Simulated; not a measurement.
# Co2Ru2Zr2, PBE: a self-consistent calculation at fixed positions

Program: an electronic-structure code (development build), plane waves with its own PAW datasets. The cell is a known structure type with other elements put in, at an estimated volume. It was generated, and needn't be a real material.

## Input

Lengths are in Å, energies in eV and positions fractional. Keys for the starting density, mixing and convergence are left out.

```yaml
crystal:
  lattice:
    - [3.648159, 0.0, 0.0]
    - [1.824079, -5.587089, 0.0]
    - [0.0, 0.0, -4.402277]
  atoms:
    - { symbol: Co, position: [0.2152, 0.5696, 0.75] }
    - { symbol: Co, position: [0.7848, 0.4304, 0.25] }
    - { symbol: Ru, position: [0.571, 0.858, 0.75] }
    - { symbol: Ru, position: [0.429, 0.142, 0.25] }
    - { symbol: Zr, position: [0.86, 0.28, 0.75] }
    - { symbol: Zr, position: [0.14, 0.72, 0.25] }
kpoints:
  mp_grid: { grid: [5, 3, 4], shift: [0.0, 0.0, 0.5] }
magnetization:
  spin_polarized: false
scf:
  occupations: { method: fermi_dirac }
  lower_state_search: "off"
hamiltonian:
  pseudopotentials: { kind: paw }
  xc: pbe
basis:
  ecutwfc: 420
```

## Result

- Free energy: -30376.1103 eV per cell, -5062.6851 eV per atom (its zero depends on the PAW datasets)
- Energy extrapolated to zero smearing: -30375.9773 eV per cell
- Valence electrons: 90
- k-points at the start of the run: 16
- Spin: not polarised

Electrons near each atom are the smooth valence density's integral over a sphere (radii in Å: Co 1.39, Ru 1.40, Zr 1.40). The spheres may overlap, only waves up to 11 Å⁻¹ are summed, and the values aren't ionic charges.

| Atom | Electrons |
|---|---|
| Co 1 | 17.43 |
| Co 2 | 17.43 |
| Ru 3 | 15.23 |
| Ru 4 | 15.23 |
| Zr 5 | 10.47 |
| Zr 6 | 10.47 |

Long-wave Fourier components of the smooth valence density, as its integral over the cell times exp(-iG·r), in electrons:

| h k l | d, Å | Re | Im |
|---|---|---|---|
| 0 1 0 | 5.587 | -14.4 | 0.00 |
| 1 0 0 | 3.468 | -4.91 | 0.00 |
| 1 1 0 | 3.468 | -4.92 | 0.00 |
| 0 1 1 | 3.458 | -14.8 | 0.00 |
| 0 1 -1 | 3.458 | 14.8 | 0.00 |
| 0 2 0 | 2.793 | 1.66 | 0.00 |
| 1 0 1 | 2.724 | 7.75 | 0.00 |
| 1 0 -1 | 2.724 | -7.75 | 0.00 |
| 1 1 1 | 2.724 | -7.76 | 0.00 |
| 1 1 -1 | 2.724 | 7.76 | 0.00 |
| 1 -1 0 | 2.606 | -26.8 | 0.00 |
| 1 2 0 | 2.606 | -26.8 | 0.00 |
| 0 2 1 | 2.359 | -0.82 | 0.00 |
| 0 2 -1 | 2.359 | 0.82 | 0.00 |

This state isn't known to be the ground state.
